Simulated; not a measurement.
# Br2N2Zr2, r2SCAN: a self-consistent calculation at fixed positions

Program: an electronic-structure code (development build), plane waves with its own PAW datasets. The cell is a known structure type with other elements put in, at an estimated volume. It was generated, and needn't be a real material.

## Input

Lengths are in Å, energies in eV and positions fractional. Keys for the starting density, mixing and convergence are left out.

```yaml
crystal:
  lattice:
    - [1.861316, 3.223892, 0.0]
    - [-1.861316, 3.223892, 0.0]
    - [0.0, -2.149262, 9.527901]
  atoms:
    - { symbol: Br, position: [0.3868, 0.3868, 0.1604] }
    - { symbol: Br, position: [0.6132, 0.6132, 0.8396] }
    - { symbol: "N", position: [0.2039, 0.2039, 0.6117] }
    - { symbol: "N", position: [0.7961, 0.7961, 0.3883] }
    - { symbol: Zr, position: [0.1194, 0.1194, 0.3582] }
    - { symbol: Zr, position: [0.8806, 0.8806, 0.6418] }
kpoints:
  mp_grid: { grid: [6, 6, 2], shift: [0.5, 0.5, 0.0] }
magnetization:
  spin_polarized: false
scf:
  occupations: { method: fermi_dirac }
  lower_state_search: "off"
hamiltonian:
  pseudopotentials: { kind: paw }
  xc: r2scan
basis:
  ecutwfc: 500
```

## Result

- Free energy: -14756.1353 eV per cell, -2459.3559 eV per atom (its zero depends on the PAW datasets)
- Energy extrapolated to zero smearing: -14756.1352 eV per cell
- Valence electrons: 48
- k-points at the start of the run: 24
- Spin: not polarised

Electrons near each atom are the smooth valence density's integral over a sphere (radii in Å: Br 1.40, N 1.02, Zr 1.40). The spheres may overlap, only waves up to 11 Å⁻¹ are summed, and the values aren't ionic charges.

| Atom | Electrons |
|---|---|
| Br 1 | 6.17 |
| Br 2 | 6.17 |
| N 3 | 4.97 |
| N 4 | 4.97 |
| Zr 5 | 10.05 |
| Zr 6 | 10.05 |

Long-wave Fourier components of the smooth valence density, as its integral over the cell times exp(-iG·r), in electrons:

| h k l | d, Å | Re | Im |
|---|---|---|---|
| 0 0 1 | 9.528 | -14.3 | 0.00 |
| 0 0 2 | 4.764 | -6.36 | 0.00 |
| 1 0 0 | 3.204 | 6.44 | 0.00 |
| 1 1 -1 | 3.204 | 6.44 | 0.00 |
| 0 1 0 | 3.204 | 6.44 | 0.00 |
| 0 0 3 | 3.176 | 8.51 | 0.00 |
| 1 0 -1 | 3.145 | -4.41 | 0.00 |
| 1 1 0 | 3.145 | -4.42 | 0.00 |
| 0 1 -1 | 3.145 | -4.41 | 0.00 |
| 1 0 1 | 2.939 | -13.8 | 0.00 |
| 1 1 -2 | 2.939 | -13.8 | 0.00 |
| 0 1 1 | 2.939 | -13.8 | 0.00 |
| 1 0 -2 | 2.808 | 2.51 | 0.00 |
| 0 1 -2 | 2.808 | 2.51 | 0.00 |

This state isn't known to be the ground state.
